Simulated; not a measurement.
# Cr2Li2Ge4, PBE: a self-consistent calculation at fixed positions

Program: an electronic-structure code (development build), plane waves with its own PAW datasets. The cell is a known structure type with other elements put in, at an estimated volume. It was generated, and needn't be a real material.

## Input

Lengths are in Å, energies in eV and positions fractional. Keys for the starting density, mixing and convergence are left out.

```yaml
crystal:
  lattice:
    - [1.70262371, 0.9830118, 5.37473441]
    - [-1.70262471, 2.94903541, 0.0]
    - [5.10787313, -0.9830118, -5.37473441]
  atoms:
    - { symbol: Cr, position: [0.0, 0.0, 0.0], spin: 3.0 }
    - { symbol: Cr, position: [0.5, 0.0, 0.5], spin: -3.0 }
    - { symbol: Li, position: [0.0, 0.5, 0.5] }
    - { symbol: Li, position: [0.5, 0.5, 0.0] }
    - { symbol: Ge, position: [0.0, 0.75, 0.25] }
    - { symbol: Ge, position: [0.5, 0.75, 0.75] }
    - { symbol: Ge, position: [0.0, 0.25, 0.75] }
    - { symbol: Ge, position: [0.5, 0.25, 0.25] }
kpoints:
  mp_grid: { grid: [4, 6, 3], shift: [0.0, 0.0, 0.0] }
magnetization:
  spin_polarized: true
scf:
  occupations: { method: fermi_dirac, width: 0.0114 }
hamiltonian:
  pseudopotentials: { kind: paw }
  xc: pbe
basis:
  ecutwfc: 420
```

## Result

- Free energy: -24341.0865 eV per cell, -3042.6358 eV per atom (its zero depends on the PAW datasets)
- Energy extrapolated to zero smearing: -24341.0856 eV per cell
- Valence electrons: 90
- k-points at the start of the run: 28
- Spin: collinear
- Total spin moment of the cell: about 0.5 μB

Electrons near each atom are the smooth valence density's integral over a sphere (radii in Å: Cr 1.40, Li 1.40, Ge 1.40). The spheres may overlap, only waves up to 11 Å⁻¹ are summed, and the values aren't ionic charges. The spin moments are the program's own, from other spheres that don't overlap.

| Atom | Electrons | Spin moment, μB |
|---|---|---|
| Cr 1 | 13.82 | 0.37 |
| Cr 2 | 13.82 | 0.16 |
| Li 3 | 3.44 | 0.00 |
| Li 4 | 3.44 | 0.00 |
| Ge 5 | 13.23 | -0.01 |
| Ge 6 | 13.23 | -0.01 |
| Ge 7 | 13.23 | -0.01 |
| Ge 8 | 13.23 | -0.01 |

Long-wave Fourier components of the smooth valence density, as its integral over the cell times exp(-iG·r), in electrons:

| h k l | d, Å | Re | Im |
|---|---|---|---|
| 1 0 -1 | 5.375 | 19.4 | 0.00 |
| 0 1 0 | 2.901 | 14.8 | 0.00 |
| 0 1 -2 | 2.901 | 14.8 | 0.00 |
| 1 0 1 | 2.901 | 14.7 | 0.00 |
| 1 1 -1 | 2.770 | -15.5 | 0.00 |
| 1 -1 1 | 2.770 | -15.5 | 0.00 |
| 0 0 2 | 2.770 | -15.5 | 0.00 |
| 2 0 -2 | 2.687 | -15.4 | 0.00 |
| 1 1 -3 | 2.380 | 52.1 | 0.00 |
| 1 -1 -1 | 2.380 | 52.1 | 0.00 |
| 2 0 0 | 2.380 | 52.1 | 0.00 |
| 2 1 -2 | 2.176 | 11.3 | 0.00 |
| 2 -1 0 | 2.176 | 11.3 | 0.00 |
| 1 0 -3 | 2.176 | 11.3 | 0.00 |

This state isn't known to be the ground state.
